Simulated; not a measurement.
# Tl3Sm3Mg3, PBE: a self-consistent calculation at fixed positions

Program: an electronic-structure code (development build), plane waves with its own PAW datasets. The cell matches entry 7222794 of the Crystallography Open Database, at 1.044 times its volume per atom.

## Input

Lengths are in Å, energies in eV and positions fractional. Keys for the starting density, mixing and convergence are left out.

```yaml
crystal:
  lattice:
    - [3.855933, 6.678671, 0.0]
    - [-3.855933, 6.678671, 0.0]
    - [0.0, 0.0, 4.726016]
  atoms:
    - { symbol: Tl, position: [0.3333, 0.3334, 0.5] }
    - { symbol: Tl, position: [0.6667, 0.6666, 0.5] }
    - { symbol: Tl, position: [0.0, 0.0, 0.0] }
    - { symbol: Sm, position: [0.57295, 0.42705, 0.0] }
    - { symbol: Sm, position: [0.42705, 0.0, 0.0] }
    - { symbol: Sm, position: [0.0, 0.57295, 0.0] }
    - { symbol: Mg, position: [0.2437, 0.7563, 0.5] }
    - { symbol: Mg, position: [0.7563, 0.0, 0.5] }
    - { symbol: Mg, position: [0.0, 0.2437, 0.5] }
kpoints:
  mp_grid: { grid: [3, 3, 4], shift: [0.0, 0.0, 0.5] }
magnetization:
  spin_polarized: false
scf:
  occupations: { method: fermi_dirac }
  lower_state_search: "off"
hamiltonian:
  pseudopotentials: { kind: paw }
  xc: pbe
basis:
  ecutwfc: 420
```

## Result

- Free energy: -64826.8631 eV per cell, -7202.9848 eV per atom (its zero depends on the PAW datasets)
- Energy extrapolated to zero smearing: -64825.5815 eV per cell
- Valence electrons: 117
- k-points at the start of the run: 8
- Spin: not polarised

Electrons near each atom are the smooth valence density's integral over a sphere (radii in Å: Tl 1.40, Sm 1.40, Mg 1.40). The spheres may overlap, only waves up to 11 Å⁻¹ are summed, and the values aren't ionic charges.

| Atom | Electrons |
|---|---|
| Tl 1 | 11.47 |
| Tl 2 | 11.47 |
| Tl 3 | 11.43 |
| Sm 4 | 13.65 |
| Sm 5 | 13.65 |
| Sm 6 | 13.65 |
| Mg 7 | 8.91 |
| Mg 8 | 8.91 |
| Mg 9 | 8.91 |

Long-wave Fourier components of the smooth valence density, as its integral over the cell times exp(-iG·r), in electrons:

| h k l | d, Å | Re | Im |
|---|---|---|---|
| 0 1 0 | 6.679 | -1.14 | 0.00 |
| 1 0 0 | 6.679 | -1.13 | 0.00 |
| 1 1 0 | 6.679 | -1.13 | 0.00 |
| 0 0 1 | 4.726 | 0.91 | 0.00 |
| 0 1 1 | 3.858 | 0.54 | 0.00 |
| 0 1 -1 | 3.858 | 0.54 | 0.00 |
| 1 0 1 | 3.858 | 0.53 | 0.00 |
| 1 0 -1 | 3.858 | 0.53 | 0.00 |
| 1 1 1 | 3.858 | 0.53 | 0.00 |
| 1 1 -1 | 3.858 | 0.53 | 0.00 |
| 1 2 0 | 3.856 | 6.46 | -2.76 |
| 1 -1 0 | 3.856 | 6.46 | -2.76 |
| 2 1 0 | 3.856 | 6.46 | 2.76 |
| 0 2 0 | 3.339 | 13.7 | 0.00 |

This state isn't known to be the ground state.
